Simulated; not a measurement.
# O2, PBE: a self-consistent calculation at fixed positions

Program: an electronic-structure code (development build), plane waves with its own PAW datasets. The system is an isolated atom, molecule or cluster in a periodic box.

## Input

Lengths are in Å, energies in eV and positions fractional. Keys for the starting density, mixing and convergence are left out.

```yaml
crystal:
  lattice:
    - [12.555604, 0.0, 0.0]
    - [0.0, 12.555604, 0.0]
    - [0.0, 0.0, 12.555604]
  atoms:
    - { symbol: O, position: [0.5, 0.5, 0.409858757], spin: 2.0 }
    - { symbol: O, position: [0.5, 0.5, 0.590141243] }
kpoints:
  mp_grid: { grid: [1, 1, 1], shift: [0.0, 0.0, 0.0] }
magnetization:
  spin_polarized: true
scf:
  occupations: { method: methfessel_paxton, width: 0.1835 }
hamiltonian:
  pseudopotentials: { kind: paw }
  xc: pbe
basis:
  ecutwfc: 420
```

## Result

- Free energy: -1124.3068 eV per cell, -562.1534 eV per atom (its zero depends on the PAW datasets)
- Energy extrapolated to zero smearing: -1124.3098 eV per cell
- Valence electrons: 12
- k-points at the start of the run: 1 (the crystal's symmetry wasn't imposed)
- Spin: collinear
- Total spin moment of the cell: about 4.0 μB

Electrons near each atom are the smooth valence density's integral over a sphere (radii in Å: O 0.95). The spheres may overlap, only waves up to 11 Å⁻¹ are summed, and the values aren't ionic charges. The spin moments are the program's own, from other spheres that don't overlap.

| Atom | Electrons | Spin moment, μB |
|---|---|---|
| O 1 | 5.01 | 1.81 |
| O 2 | 5.01 | 1.81 |

Long-wave Fourier components of the smooth valence density, as its integral over the cell times exp(-iG·r), in electrons:

| h k l | d, Å | Re | Im |
|---|---|---|---|
| 0 0 1 | 12.556 | -9.89 | 0.00 |
| 0 1 0 | 12.556 | -11.7 | 0.00 |
| 1 0 0 | 12.556 | -11.7 | 0.00 |
| 0 1 1 | 8.878 | 9.68 | 0.00 |
| 0 1 -1 | 8.878 | 9.68 | 0.00 |
| 1 0 1 | 8.878 | 9.68 | 0.00 |
| 1 0 -1 | 8.878 | 9.68 | 0.00 |
| 1 1 0 | 8.878 | 11.4 | 0.00 |
| 1 -1 0 | 8.878 | 11.5 | 0.00 |
| 1 1 1 | 7.249 | -9.44 | 0.00 |
| 1 1 -1 | 7.249 | -9.44 | 0.00 |
| 1 -1 1 | 7.249 | -9.50 | 0.00 |
| 1 -1 -1 | 7.249 | -9.50 | 0.00 |
| 0 0 2 | 6.278 | 4.65 | 0.00 |

This state isn't known to be the ground state.
